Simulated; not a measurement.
# Y4Sb2, LDA: a self-consistent calculation at fixed positions

Program: an electronic-structure code (development build), plane waves with its own PAW datasets. The cell is a known structure type with other elements put in, then strained and with its atoms displaced. It was generated, and needn't be a real material.

## Input

Lengths are in Å, energies in eV and positions fractional. Keys for the starting density, mixing and convergence are left out.

```yaml
crystal:
  lattice:
    - [0.029954, 4.858509, -0.011326]
    - [4.866199, 0.029954, 0.005067]
    - [2.439261, 2.463937, -8.44882]
  atoms:
    - { symbol: "Y", position: [0.525593, 0.001309, 0.995426] }
    - { symbol: "Y", position: [0.995669, 0.497595, 0.994856] }
    - { symbol: "Y", position: [0.321558, 0.32023, 0.34522] }
    - { symbol: "Y", position: [0.662201, 0.643695, 0.657372] }
    - { symbol: Sb, position: [0.145603, 0.139084, 0.720945] }
    - { symbol: Sb, position: [0.867482, 0.884658, 0.267392] }
kpoints:
  mp_grid: { grid: [4, 4, 2], shift: [0.5, 0.0, 0.5] }
magnetization:
  spin_polarized: false
scf:
  occupations: { method: fermi_dirac }
  lower_state_search: "off"
hamiltonian:
  pseudopotentials: { kind: paw }
  xc: lda
basis:
  ecutwfc: 420
```

## Result

- Free energy: -27657.6884 eV per cell, -4609.6147 eV per atom (its zero depends on the PAW datasets)
- Energy extrapolated to zero smearing: -27657.5537 eV per cell
- Valence electrons: 74
- k-points at the start of the run: 16
- Spin: not polarised

Electrons near each atom are the smooth valence density's integral over a sphere (radii in Å: Y 1.40, Sb 1.40). The spheres may overlap, only waves up to 11 Å⁻¹ are summed, and the values aren't ionic charges.

| Atom | Electrons |
|---|---|
| Y 1 | 8.86 |
| Y 2 | 8.86 |
| Y 3 | 8.71 |
| Y 4 | 8.72 |
| Sb 5 | 13.15 |
| Sb 6 | 13.14 |

Long-wave Fourier components of the smooth valence density, as its integral over the cell times exp(-iG·r), in electrons:

| h k l | d, Å | Re | Im |
|---|---|---|---|
| 0 0 1 | 8.446 | 4.74 | 0.55 |
| 0 1 0 | 4.678 | 8.28 | -2.34 |
| 1 0 1 | 4.675 | 8.60 | 1.11 |
| 0 1 1 | 4.673 | 7.93 | -1.45 |
| 1 0 0 | 4.663 | 7.78 | 0.47 |
| 0 0 2 | 4.223 | -12.5 | -0.60 |
| 1 0 2 | 3.687 | -4.81 | 1.14 |
| 0 1 -1 | 3.686 | -4.23 | 3.31 |
| 0 1 2 | 3.678 | -5.74 | 1.04 |
| 1 0 -1 | 3.670 | -5.00 | 3.33 |
| 1 1 1 | 3.459 | 19.7 | 0.71 |
| 1 -1 0 | 3.417 | 19.7 | 0.75 |
| 1 1 2 | 3.203 | -21.4 | -0.81 |
| 1 1 0 | 3.199 | -18.3 | 0.04 |

This state isn't known to be the ground state.
